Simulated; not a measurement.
# I6Tl2Pb2, a composed functional: a self-consistent calculation at fixed positions

Program: an electronic-structure code (development build), plane waves with its own PAW datasets. The cell is strained, with displaced atoms. It was generated, and needn't be a real material. It carries a charge of -2 e.

## Input

Lengths are in Å, energies in eV and positions fractional. Keys for the starting density, mixing and convergence are left out.

```yaml
crystal:
  lattice:
    - [4.660578, 0.024009, -0.01522]
    - [2.291653, -7.449425, 0.008611]
    - [0.039019, 0.025842, -11.967151]
  atoms:
    - { symbol: I, position: [0.877866, 0.162037, 0.761874] }
    - { symbol: I, position: [0.066038, 0.841526, 0.253424] }
    - { symbol: Tl, position: [0.214376, 0.50347, 0.755852] }
    - { symbol: Tl, position: [0.734577, 0.508676, 0.248543] }
    - { symbol: I, position: [0.644229, 0.70179, 0.939642] }
    - { symbol: I, position: [0.378212, 0.268352, 0.440309] }
    - { symbol: I, position: [0.372399, 0.276217, 0.055666] }
    - { symbol: I, position: [0.633747, 0.727807, 0.534573] }
    - { symbol: Pb, position: [0.058065, 0.980822, 0.983726] }
    - { symbol: Pb, position: [0.031608, 0.010827, 0.489575] }
kpoints:
  mp_grid: { grid: [4, 3, 2], shift: [0.5, 0.0, 0.5] }
magnetization:
  spin_polarized: false
scf:
  occupations: { method: fermi_dirac }
  lower_state_search: "off"
hamiltonian:
  pseudopotentials: { kind: paw }
  xc: { exchange: r2scan, correlation: pbesol }
total_charge: -2
basis:
  ecutwfc: 500
```

## Result

- Free energy: -92035.4919 eV per cell, -9203.5492 eV per atom (its zero depends on the PAW datasets)
- Energy extrapolated to zero smearing: -92035.3784 eV per cell
- Valence electrons: 158
- k-points at the start of the run: 12
- Spin: not polarised

Electrons near each atom are the smooth valence density's integral over a sphere (radii in Å: I 1.40, Tl 1.40, Pb 1.40). The spheres may overlap, only waves up to 11 Å⁻¹ are summed, and the values aren't ionic charges.

| Atom | Electrons |
|---|---|
| I 1 | 15.16 |
| I 2 | 15.16 |
| Tl 3 | 11.19 |
| Tl 4 | 11.18 |
| I 5 | 15.16 |
| I 6 | 15.18 |
| I 7 | 15.15 |
| I 8 | 15.16 |
| Pb 9 | 11.96 |
| Pb 10 | 11.97 |

Long-wave Fourier components of the smooth valence density, as the integral over the cell of the density times exp(-iG·r), in electrons:

| h k l | d, Å | Re | Im |
|---|---|---|---|
| 0 0 1 | 11.967 | 0.77 | -1.59 |
| 0 1 0 | 7.461 | 7.08 | 0.78 |
| 0 1 -1 | 6.343 | -9.40 | 0.25 |
| 0 1 1 | 6.319 | 3.40 | -0.79 |
| 0 0 2 | 5.983 | 18.1 | 11.7 |
| 0 1 -2 | 4.678 | 19.5 | -1.35 |
| 0 1 2 | 4.658 | 16.2 | 3.95 |
| 1 0 0 | 4.462 | 6.53 | 0.02 |
| 1 1 0 | 4.435 | 10.1 | -1.12 |
| 1 0 1 | 4.191 | -6.79 | 0.96 |
| 1 0 -1 | 4.170 | 9.28 | -3.72 |
| 1 1 1 | 4.166 | 7.54 | 0.87 |
| 1 1 -1 | 4.152 | -3.50 | -0.74 |
| 0 0 3 | 3.989 | -7.24 | -1.84 |

This state isn't known to be the ground state.
